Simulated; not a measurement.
# S8Cu2Y4K2, PBE: a self-consistent calculation at fixed positions

Program: an electronic-structure code (development build), plane waves with its own PAW datasets. The cell is a crystal's, with a point defect. It was generated, and needn't be a real material.

## Input

Lengths are in Å, energies in eV and positions fractional. Keys for the starting density, mixing and convergence are left out.

```yaml
crystal:
  lattice:
    - [4.108872, 0.02884, 0.001651]
    - [2.005688, -6.736698, -0.023679]
    - [-0.005715, -0.050195, -13.966852]
  atoms:
    - { symbol: S, position: [0.240506, 0.457282, 0.394185] }
    - { symbol: S, position: [0.746932, 0.55618, 0.898911] }
    - { symbol: Cu, position: [0.712959, 0.517266, 0.61774] }
    - { symbol: S, position: [0.236737, 0.465152, 0.123874] }
    - { symbol: "Y", position: [0.340558, 0.265279, 0.949096] }
    - { symbol: "Y", position: [0.628113, 0.712412, 0.436525] }
    - { symbol: "Y", position: [0.602027, 0.762545, 0.087283] }
    - { symbol: "Y", position: [0.406343, 0.253412, 0.567898] }
    - { symbol: S, position: [0.070092, 0.015649, 0.004643] }
    - { symbol: S, position: [0.02175, 0.004188, 0.489088] }
    - { symbol: K, position: [0.106153, 0.758553, 0.773596] }
    - { symbol: K, position: [0.868552, 0.211612, 0.245981] }
    - { symbol: S, position: [0.445041, 0.115121, 0.74443] }
    - { symbol: S, position: [0.629759, 0.895053, 0.250773] }
    - { symbol: S, position: [0.803724, 0.336191, 0.756356] }
    - { symbol: Cu, position: [0.204349, 0.700196, 0.232544] }
kpoints:
  mp_grid: { grid: [5, 3, 2], shift: [0.0, 0.5, 0.5] }
magnetization:
  spin_polarized: false
scf:
  occupations: { method: fermi_dirac }
  lower_state_search: "off"
hamiltonian:
  pseudopotentials: { kind: paw }
  xc: pbe
basis:
  ecutwfc: 420
```

## Result

- Free energy: -38955.5334 eV per cell, -2434.7208 eV per atom (its zero depends on the PAW datasets)
- Energy extrapolated to zero smearing: -38955.4657 eV per cell
- Valence electrons: 148
- k-points at the start of the run: 15
- Spin: not polarised

Electrons near each atom are the smooth valence density's integral over a sphere (radii in Å: S 1.32, Cu 1.40, Y 1.40, K 1.40). The spheres may overlap, only waves up to 11 Å⁻¹ are summed, and the values aren't ionic charges.

| Atom | Electrons |
|---|---|
| S 1 | 5.34 |
| S 2 | 5.32 |
| Cu 3 | 18.56 |
| S 4 | 5.40 |
| Y 5 | 8.80 |
| Y 6 | 8.75 |
| Y 7 | 8.89 |
| Y 8 | 8.83 |
| S 9 | 5.43 |
| S 10 | 5.29 |
| K 11 | 7.86 |
| K 12 | 7.89 |
| S 13 | 5.29 |
| S 14 | 5.47 |
| S 15 | 5.23 |
| Cu 16 | 18.61 |

Long-wave Fourier components of the smooth valence density, as the integral over the cell of the density times exp(-iG·r), in electrons:

| h k l | d, Å | Re | Im |
|---|---|---|---|
| 0 0 1 | 13.967 | -6.41 | -6.98 |
| 0 0 2 | 6.983 | -9.30 | -17.6 |
| 0 1 0 | 6.750 | -22.9 | 13.0 |
| 0 1 1 | 6.095 | 33.3 | -5.38 |
| 0 1 -1 | 6.061 | -12.1 | 9.30 |
| 0 1 2 | 4.871 | 3.60 | -2.45 |
| 0 1 -2 | 4.836 | -0.41 | -26.3 |
| 0 0 3 | 4.655 | -2.56 | 20.5 |
| 1 0 0 | 3.946 | -6.61 | -0.60 |
| 1 1 0 | 3.915 | 6.41 | -6.09 |
| 0 1 3 | 3.845 | 4.12 | -23.7 |
| 0 1 -3 | 3.820 | -14.4 | 1.13 |
| 1 0 -1 | 3.800 | 22.1 | -8.51 |
| 1 0 1 | 3.795 | -11.7 | -19.9 |

This state isn't known to be the ground state.
